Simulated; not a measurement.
# Sn2PrBr2, r2SCAN: a self-consistent calculation at fixed positions

Program: an electronic-structure code (development build), plane waves with its own PAW datasets. The cell is a known structure type with other elements put in, at an estimated volume. It was generated, and needn't be a real material.

## Input

Lengths are in Å, energies in eV and positions fractional. Keys for the starting density, mixing and convergence are left out.

```yaml
crystal:
  lattice:
    - [0.0, 4.950622, 0.0]
    - [4.950622, 0.0, 0.0]
    - [2.475311, 2.475311, -5.661527]
  atoms:
    - { symbol: Sn, position: [0.375, 0.375, 0.25] }
    - { symbol: Sn, position: [0.625, 0.625, 0.75] }
    - { symbol: Pr, position: [0.0, 0.0, 0.0] }
    - { symbol: Br, position: [0.75, 0.25, 0.5] }
    - { symbol: Br, position: [0.25, 0.75, 0.5] }
kpoints:
  mp_grid: { grid: [4, 4, 3], shift: [0.0, 0.0, 0.5] }
magnetization:
  spin_polarized: false
scf:
  occupations: { method: fermi_dirac }
  lower_state_search: standard
hamiltonian:
  pseudopotentials: { kind: paw }
  xc: r2scan
basis:
  ecutwfc: 500
```

## Result

- Free energy: -24610.3712 eV per cell, -4922.0742 eV per atom (its zero depends on the PAW datasets)
- Energy extrapolated to zero smearing: -24610.1500 eV per cell
- Valence electrons: 55
- k-points at the start of the run: 17
- Spin: not polarised

Electrons near each atom are the smooth valence density's integral over a sphere (radii in Å: Sn 1.40, Pr 1.40, Br 1.40). The spheres may overlap, only waves up to 11 Å⁻¹ are summed, and the values aren't ionic charges.

| Atom | Electrons |
|---|---|
| Sn 1 | 12.24 |
| Sn 2 | 12.24 |
| Pr 3 | 10.30 |
| Br 4 | 6.19 |
| Br 5 | 6.19 |

Long-wave Fourier components of the smooth valence density, as its integral over the cell times exp(-iG·r), in electrons:

| h k l | d, Å | Re | Im |
|---|---|---|---|
| 0 0 1 | 5.662 | -0.91 | 0.00 |
| 0 1 0 | 4.536 | -6.73 | 0.00 |
| 0 1 1 | 4.536 | -6.74 | 0.00 |
| 1 0 0 | 4.536 | -6.73 | 0.00 |
| 1 0 1 | 4.536 | -6.74 | 0.00 |
| 1 1 1 | 3.501 | 17.7 | 0.00 |
| 1 -1 0 | 3.501 | 17.7 | 0.00 |
| 0 1 2 | 3.002 | 17.1 | 0.00 |
| 0 1 -1 | 3.002 | 17.1 | 0.00 |
| 1 0 2 | 3.002 | 17.1 | 0.00 |
| 1 0 -1 | 3.002 | 17.1 | 0.00 |
| 1 1 0 | 2.977 | 11.2 | 0.00 |
| 1 1 2 | 2.977 | 11.2 | 0.00 |
| 1 -1 1 | 2.977 | 11.2 | 0.00 |

This state isn't known to be the ground state.
